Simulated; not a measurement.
# Si2Co2Tb, PBE +U: a self-consistent calculation at fixed positions

Program: an electronic-structure code (development build), plane waves with its own PAW datasets. The cell is a slab in vacuum. It was generated, and needn't be a real material.

## Input

Lengths are in Å, energies in eV and positions fractional. Keys for the starting density, mixing and convergence are left out.

```yaml
crystal:
  lattice:
    - [3.938224, 0.0, 0.0]
    - [-0.016358, -3.946405, 0.0]
    - [0.0, 0.0, 20.75812442]
  atoms:
    - { symbol: Si, position: [0.795266, 0.80821, 0.59052177] }
    - { symbol: Si, position: [0.812686, 0.808986, 0.47291239] }
    - { symbol: Co, position: [0.319179, 0.823907, 0.41105845] }
    - { symbol: Co, position: [0.812982, 0.319086, 0.40947823] }
    - { symbol: Tb, position: [0.31707, 0.316421, 0.53074509] }
kpoints:
  mp_grid: { grid: [5, 5, 1], shift: [0.0, 0.5, 0.0] }
magnetization:
  spin_polarized: true
scf:
  occupations: { method: fermi_dirac }
hamiltonian:
  pseudopotentials: { kind: paw }
  xc: pbe
  hubbard:
    projectors: all-electron-ortho-atomic
    sites: [{ species: Co, l: d, u_eff: 5.33 }]
efield:
  axis: 3
  dipole_correction: true
basis:
  ecutwfc: 420
```

## Result

- Free energy: -21462.3444 eV per cell, -4292.4689 eV per atom (its zero depends on the PAW datasets)
- Energy extrapolated to zero smearing: -21462.2346 eV per cell
- Valence electrons: 61
- k-points at the start of the run: 13
- Spin: collinear
- Total spin moment of the cell: about 5.8 μB

Electrons near each atom are the smooth valence density's integral over a sphere (radii in Å: Si 1.40, Co 1.39, Tb 1.40). The spheres may overlap, only waves up to 11 Å⁻¹ are summed, and the values aren't ionic charges. The spin moments are the program's own, from other spheres that don't overlap.

| Atom | Electrons | Spin moment, μB |
|---|---|---|
| Si 1 | 3.07 | -0.03 |
| Si 2 | 3.71 | -0.01 |
| Co 3 | 16.37 | 1.83 |
| Co 4 | 16.34 | -1.85 |
| Tb 5 | 16.76 | 5.87 |

Long-wave Fourier components of the smooth valence density, as its integral over the cell times exp(-iG·r), in electrons:

| h k l | d, Å | Re | Im |
|---|---|---|---|
| 0 0 1 | 20.758 | -54.0 | -13.0 |
| 0 0 2 | 10.379 | 35.8 | 21.0 |
| 0 0 3 | 6.919 | -12.7 | -20.8 |
| 0 0 4 | 5.189 | -7.57 | 12.4 |
| 0 0 5 | 4.152 | 19.7 | 1.55 |
| 0 1 0 | 3.946 | -3.80 | -9.13 |
| 1 0 0 | 3.938 | -4.85 | -8.67 |
| 0 1 1 | 3.877 | 5.37 | 8.11 |
| 0 1 -1 | 3.877 | 2.28 | 10.1 |
| 1 0 1 | 3.869 | 6.70 | 8.14 |
| 1 0 -1 | 3.869 | 2.84 | 9.50 |
| 0 1 2 | 3.689 | -7.21 | -6.87 |
| 0 1 -2 | 3.689 | -0.48 | -10.8 |
| 1 0 2 | 3.682 | -8.36 | -7.66 |

This state isn't known to be the ground state. An open f shell has many self-consistent states, and a run often ends in a higher one.
